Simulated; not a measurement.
# ZnHf, PBE: a self-consistent calculation at fixed positions

Program: an electronic-structure code (development build), plane waves with its own PAW datasets. The cell is a known structure type with other elements put in, then strained and with its atoms displaced. It was generated, and needn't be a real material.

## Input

Lengths are in Å, energies in eV and positions fractional. Keys for the starting density, mixing and convergence are left out.

```yaml
crystal:
  lattice:
    - [3.366262, -0.003868, -0.002423]
    - [-0.003868, 3.350301, -0.000567]
    - [-0.002423, -0.000567, 3.349767]
  atoms:
    - { symbol: Zn, position: [0.998123, 0.05525, 0.996018] }
    - { symbol: Hf, position: [0.493003, 0.475342, 0.506905] }
kpoints:
  mp_grid: { grid: [5, 5, 5], shift: [0.5, 0.5, 0.5] }
magnetization:
  spin_polarized: false
scf:
  occupations: { method: fermi_dirac }
  lower_state_search: "off"
hamiltonian:
  pseudopotentials: { kind: paw }
  xc: pbe
basis:
  ecutwfc: 420
```

## Result

- Free energy: -19040.6486 eV per cell, -9520.3243 eV per atom (its zero depends on the PAW datasets)
- Energy extrapolated to zero smearing: -19040.6355 eV per cell
- Valence electrons: 38
- k-points at the start of the run: 63
- Spin: not polarised

Electrons near each atom are the smooth valence density's integral over a sphere (radii in Å: Zn 1.40, Hf 1.40). The spheres may overlap, only waves up to 11 Å⁻¹ are summed, and the values aren't ionic charges.

| Atom | Electrons |
|---|---|
| Zn 1 | 11.46 |
| Hf 2 | 23.89 |

Long-wave Fourier components of the smooth valence density, as its integral over the cell times exp(-iG·r), in electrons:

| h k l | d, Å | Re | Im |
|---|---|---|---|
| 1 0 0 | 3.366 | -9.61 | -0.72 |
| 0 1 0 | 3.350 | -9.91 | -5.97 |
| 0 0 1 | 3.350 | -9.57 | 1.04 |
| 1 -1 0 | 2.377 | 21.1 | 0.96 |
| 1 0 -1 | 2.376 | 21.6 | 1.16 |
| 1 0 1 | 2.373 | 21.6 | 0.28 |
| 1 1 0 | 2.372 | 21.0 | 0.45 |
| 0 1 -1 | 2.369 | 20.8 | 0.19 |
| 0 1 1 | 2.368 | 21.2 | -0.70 |
| 1 -1 -1 | 1.939 | -5.91 | 2.80 |
| 1 -1 1 | 1.938 | -5.90 | 4.09 |
| 1 1 -1 | 1.937 | -5.64 | -4.96 |
| 1 1 1 | 1.935 | -5.73 | -3.67 |
| 2 0 0 | 1.683 | 15.1 | 0.98 |

This state isn't known to be the ground state.
